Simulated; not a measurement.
# O8Cd4Sn2, PBE: a self-consistent calculation at fixed positions

Program: an electronic-structure code (development build), plane waves with its own PAW datasets. The cell is strained, with displaced atoms. It was generated, and needn't be a real material.

## Input

Lengths are in Å, energies in eV and positions fractional. Keys for the starting density, mixing and convergence are left out.

```yaml
crystal:
  lattice:
    - [5.418987, -0.013953, 0.068518]
    - [-0.024877, 9.843709, -0.040441]
    - [0.039448, -0.013059, 3.159167]
  atoms:
    - { symbol: O, position: [0.37757, 0.305293, 0.008135] }
    - { symbol: O, position: [0.618234, 0.691476, 0.995036] }
    - { symbol: O, position: [0.869261, 0.186642, 0.995759] }
    - { symbol: O, position: [0.14976, 0.806545, 0.988171] }
    - { symbol: Cd, position: [0.068156, 0.319377, 0.480149] }
    - { symbol: Cd, position: [0.952303, 0.682535, 0.495102] }
    - { symbol: Cd, position: [0.562011, 0.183231, 0.497251] }
    - { symbol: Cd, position: [0.431632, 0.810907, 0.518789] }
    - { symbol: Sn, position: [0.993098, 0.001489, 0.988007] }
    - { symbol: Sn, position: [0.515859, 0.500124, 0.013945] }
    - { symbol: O, position: [0.195635, 0.048499, 0.490027] }
    - { symbol: O, position: [0.782657, 0.945593, 0.506706] }
    - { symbol: O, position: [0.724866, 0.447124, 0.513014] }
    - { symbol: O, position: [0.281808, 0.55415, 0.519583] }
kpoints:
  mp_grid: { grid: [4, 2, 6], shift: [0.0, 0.0, 0.5] }
magnetization:
  spin_polarized: false
scf:
  occupations: { method: fermi_dirac }
  lower_state_search: "off"
hamiltonian:
  pseudopotentials: { kind: paw }
  xc: pbe
basis:
  ecutwfc: 420
```

## Result

- Free energy: -49602.0936 eV per cell, -3543.0067 eV per atom (its zero depends on the PAW datasets)
- Energy extrapolated to zero smearing: -49602.0932 eV per cell
- Valence electrons: 156
- k-points at the start of the run: 24
- Spin: not polarised

Electrons near each atom are the smooth valence density's integral over a sphere (radii in Å: O 0.95, Cd 1.40, Sn 1.40). The spheres may overlap, only waves up to 11 Å⁻¹ are summed, and the values aren't ionic charges.

| Atom | Electrons |
|---|---|
| O 1 | 5.71 |
| O 2 | 5.74 |
| O 3 | 5.75 |
| O 4 | 5.73 |
| Cd 5 | 18.75 |
| Cd 6 | 18.77 |
| Cd 7 | 18.78 |
| Cd 8 | 18.91 |
| Sn 9 | 13.18 |
| Sn 10 | 12.98 |
| O 11 | 5.79 |
| O 12 | 5.75 |
| O 13 | 5.76 |
| O 14 | 5.72 |

Long-wave Fourier components of the smooth valence density, as its integral over the cell times exp(-iG·r), in electrons:

| h k l | d, Å | Re | Im |
|---|---|---|---|
| 0 1 0 | 9.843 | -0.72 | 0.58 |
| 1 0 0 | 5.418 | 0.57 | -1.41 |
| 0 2 0 | 4.922 | -22.7 | -1.09 |
| 1 -1 0 | 4.756 | 3.98 | 0.41 |
| 1 1 0 | 4.736 | 8.92 | 0.29 |
| 1 -2 0 | 3.652 | -12.0 | 3.86 |
| 1 2 0 | 3.634 | 17.1 | 3.63 |
| 0 3 0 | 3.281 | 0.88 | -2.11 |
| 0 0 1 | 3.158 | -38.8 | 0.37 |
| 0 1 -1 | 3.014 | 4.35 | -2.40 |
| 0 1 1 | 3.000 | -2.82 | 1.43 |
| 1 -3 0 | 2.813 | 52.9 | -1.48 |
| 1 3 0 | 2.800 | 50.9 | -2.48 |
| 1 0 1 | 2.759 | -2.02 | 0.77 |

This state isn't known to be the ground state.
